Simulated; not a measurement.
# In5NiYb, PBE: a self-consistent calculation at fixed positions

Program: an electronic-structure code (development build), plane waves with its own PAW datasets. The cell is a known structure type with other elements put in, then strained and with its atoms displaced. It was generated, and needn't be a real material.

## Input

Lengths are in Å, energies in eV and positions fractional. Keys for the starting density, mixing and convergence are left out.

```yaml
crystal:
  lattice:
    - [4.456526, 0.025242, 0.021347]
    - [0.025242, 4.507823, -0.001754]
    - [0.034205, -0.00281, 7.160083]
  atoms:
    - { symbol: In, position: [0.507583, 0.474183, 0.017371] }
    - { symbol: Ni, position: [0.989552, 0.996672, 0.485055] }
    - { symbol: In, position: [0.486942, 0.012179, 0.313286] }
    - { symbol: In, position: [0.990461, 0.484294, 0.303047] }
    - { symbol: In, position: [0.507583, 0.008263, 0.697533] }
    - { symbol: In, position: [0.986671, 0.49815, 0.697729] }
    - { symbol: Yb, position: [0.993252, 0.986371, 0.99163] }
kpoints:
  mp_grid: { grid: [4, 4, 3], shift: [0.5, 0.5, 0.5] }
magnetization:
  spin_polarized: false
scf:
  occupations: { method: fermi_dirac }
  lower_state_search: "off"
hamiltonian:
  pseudopotentials: { kind: paw }
  xc: pbe
basis:
  ecutwfc: 420
```

## Result

- Free energy: -47625.3600 eV per cell, -6803.6229 eV per atom (its zero depends on the PAW datasets)
- Energy extrapolated to zero smearing: -47625.3159 eV per cell
- Valence electrons: 107
- k-points at the start of the run: 24
- Spin: not polarised

Electrons near each atom are the smooth valence density's integral over a sphere (radii in Å: In 1.40, Ni 1.38, Yb 1.40). The spheres may overlap, only waves up to 11 Å⁻¹ are summed, and the values aren't ionic charges.

| Atom | Electrons |
|---|---|
| In 1 | 11.57 |
| Ni 2 | 17.83 |
| In 3 | 11.67 |
| In 4 | 11.65 |
| In 5 | 11.62 |
| In 6 | 11.59 |
| Yb 7 | 22.19 |

Long-wave Fourier components of the smooth valence density, as its integral over the cell times exp(-iG·r), in electrons:

| h k l | d, Å | Re | Im |
|---|---|---|---|
| 0 0 1 | 7.160 | 0.88 | -1.40 |
| 0 1 0 | 4.508 | 25.8 | -1.93 |
| 1 0 0 | 4.456 | 25.6 | 3.42 |
| 0 1 -1 | 3.816 | -4.84 | -0.15 |
| 0 1 1 | 3.813 | -7.14 | 1.28 |
| 1 0 1 | 3.800 | -6.08 | 0.27 |
| 1 0 -1 | 3.767 | -3.69 | -0.35 |
| 0 0 2 | 3.580 | 14.3 | 3.75 |
| 1 1 0 | 3.187 | 7.05 | 3.02 |
| 1 -1 0 | 3.151 | 7.06 | -3.27 |
| 1 1 1 | 2.918 | 18.8 | 0.70 |
| 1 1 -1 | 2.905 | 20.8 | 3.54 |
| 1 -1 1 | 2.892 | 19.3 | -3.73 |
| 1 -1 -1 | 2.877 | 19.9 | -0.82 |

This state isn't known to be the ground state.
